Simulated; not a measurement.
# Sc2P2O8, a composed functional: a self-consistent calculation at fixed positions

Program: an electronic-structure code (development build), plane waves with its own PAW datasets. The cell is strained, with displaced atoms. It was generated, and needn't be a real material.

## Input

Lengths are in Å, energies in eV and positions fractional. Keys for the starting density, mixing and convergence are left out.

```yaml
crystal:
  lattice:
    - [-3.269413, 3.440909, 2.947961]
    - [3.331241, -3.374286, 2.942518]
    - [3.263673, 3.368545, -2.872352]
  atoms:
    - { symbol: Sc, position: [0.879593, 0.135452, 0.751621] }
    - { symbol: Sc, position: [0.110856, 0.856381, 0.245526] }
    - { symbol: P, position: [0.630911, 0.383713, 0.25067] }
    - { symbol: P, position: [0.379402, 0.628495, 0.748994] }
    - { symbol: O, position: [0.27964, 0.215703, 0.06592] }
    - { symbol: O, position: [0.190951, 0.633054, 0.924016] }
    - { symbol: O, position: [0.637421, 0.205375, 0.427366] }
    - { symbol: O, position: [0.197484, 0.280036, 0.570122] }
    - { symbol: O, position: [0.720106, 0.789175, 0.924648] }
    - { symbol: O, position: [0.794935, 0.728374, 0.429435] }
    - { symbol: O, position: [0.35027, 0.795948, 0.564807] }
    - { symbol: O, position: [0.772442, 0.36265, 0.058993] }
kpoints:
  mp_grid: { grid: [4, 4, 4], shift: [0.0, 0.0, 0.5] }
magnetization:
  spin_polarized: false
scf:
  occupations: { method: fermi_dirac }
  lower_state_search: "off"
hamiltonian:
  pseudopotentials: { kind: paw }
  xc: { exchange: pbe, correlation: lda }
basis:
  ecutwfc: 420
```

## Result

- Free energy: -10474.6778 eV per cell, -872.8898 eV per atom (its zero depends on the PAW datasets)
- Energy extrapolated to zero smearing: -10474.6778 eV per cell
- Valence electrons: 80
- k-points at the start of the run: 32
- Spin: not polarised

Electrons near each atom are the smooth valence density's integral over a sphere (radii in Å: Sc 1.40, P 1.39, O 0.95). The spheres may overlap, only waves up to 11 Å⁻¹ are summed, and the values aren't ionic charges.

| Atom | Electrons |
|---|---|
| Sc 1 | 9.60 |
| Sc 2 | 9.63 |
| P 3 | 9.52 |
| P 4 | 9.02 |
| O 5 | 5.87 |
| O 6 | 5.92 |
| O 7 | 5.89 |
| O 8 | 5.94 |
| O 9 | 5.91 |
| O 10 | 5.96 |
| O 11 | 5.89 |
| O 12 | 6.04 |

Long-wave Fourier components of the smooth valence density, as the integral over the cell of the density times exp(-iG·r), in electrons:

| h k l | d, Å | Re | Im |
|---|---|---|---|
| 1 -1 0 | 4.741 | -0.59 | -0.80 |
| 0 0 1 | 4.732 | 0.29 | 0.55 |
| 1 0 0 | 4.504 | 5.39 | 0.57 |
| 0 1 0 | 4.439 | 2.93 | 0.27 |
| 0 1 -1 | 4.405 | -6.08 | -0.50 |
| 1 0 -1 | 4.347 | 3.11 | -0.02 |
| 1 -1 1 | 3.404 | -23.7 | -1.48 |
| 1 -1 -1 | 3.297 | 24.1 | -0.60 |
| 1 1 -1 | 2.944 | -2.14 | 0.74 |
| 1 0 1 | 2.722 | 3.21 | 0.91 |
| 2 -1 0 | 2.704 | 3.91 | 1.00 |
| 1 -2 1 | 2.681 | 5.05 | 1.26 |
| 0 1 1 | 2.679 | -2.86 | -0.41 |
| 1 -2 0 | 2.662 | 1.32 | 0.76 |

This state isn't known to be the ground state.
